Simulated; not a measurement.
# La2O2I2, HSE06: a self-consistent calculation at fixed positions

Program: an electronic-structure code (development build), plane waves with its own PAW datasets. The cell is strained, with displaced atoms. It was generated, and needn't be a real material. It carries a charge of -1 e.

## Input

Lengths are in Å, energies in eV and positions fractional. Keys for the starting density, mixing and convergence are left out.

```yaml
crystal:
  lattice:
    - [4.094888, -0.01247, 0.059158]
    - [-0.01247, 4.113937, 0.018497]
    - [0.13028, 0.040733, 8.92088]
  atoms:
    - { symbol: La, position: [0.003452, 0.50463, 0.133136] }
    - { symbol: La, position: [0.488953, 0.993534, 0.868924] }
    - { symbol: O, position: [0.009982, 0.007615, 0.000354] }
    - { symbol: O, position: [0.506018, 0.51197, 0.00183] }
    - { symbol: I, position: [0.00345, 0.500612, 0.669697] }
    - { symbol: I, position: [0.526111, 0.012023, 0.340621] }
kpoints:
  mp_grid: { grid: [3, 3, 1], shift: [0, 0, 0] }
magnetization:
  spin_polarized: false
scf:
  occupations: { method: methfessel_paxton, width: 0.0186 }
hamiltonian:
  pseudopotentials: { kind: paw }
  xc: hse06
total_charge: -1
basis:
  ecutwfc: 420
```

## Result

The hybrid ran on the mesh above. Its free energy and density were then corrected to a 5×5×2 mesh, by adding the change that a PBE run showed between the two meshes.

- Free energy: -28678.4110 eV per cell, -4779.7352 eV per atom (its zero depends on the PAW datasets)
- Valence electrons: 69
- k-points at the start of the run: 5
- Spin: not polarised

Electrons near each atom are the smooth valence density's integral over a sphere (radii in Å: La 1.40, O 0.95, I 1.40). The spheres may overlap, only waves up to 11 Å⁻¹ are summed, and the values aren't ionic charges.

| Atom | Electrons |
|---|---|
| La 1 | 8.36 |
| La 2 | 8.38 |
| O 3 | 5.79 |
| O 4 | 5.79 |
| I 5 | 15.23 |
| I 6 | 15.22 |

Long-wave Fourier components of the smooth valence density, as the integral over the cell of the density times exp(-iG·r), in electrons:

| h k l | d, Å | Re | Im |
|---|---|---|---|
| 0 0 1 | 8.918 | 8.39 | 0.36 |
| 0 0 2 | 4.459 | -2.88 | 0.70 |
| 0 1 0 | 4.114 | -0.04 | -0.33 |
| 1 0 0 | 4.093 | 0.18 | 1.11 |
| 1 0 1 | 3.762 | 2.61 | 11.0 |
| 0 1 1 | 3.749 | -1.43 | -11.5 |
| 0 1 -1 | 3.723 | 0.26 | 13.2 |
| 1 0 -1 | 3.680 | -1.54 | -13.7 |
| 1 0 2 | 3.060 | -2.86 | -26.8 |
| 0 1 2 | 3.038 | 1.99 | 26.6 |
| 0 1 -2 | 3.010 | 0.59 | -25.5 |
| 1 0 -2 | 2.973 | 0.18 | 24.6 |
| 0 0 3 | 2.973 | 22.8 | -2.02 |
| 1 -1 0 | 2.911 | -18.3 | 1.01 |

This state isn't known to be the ground state.
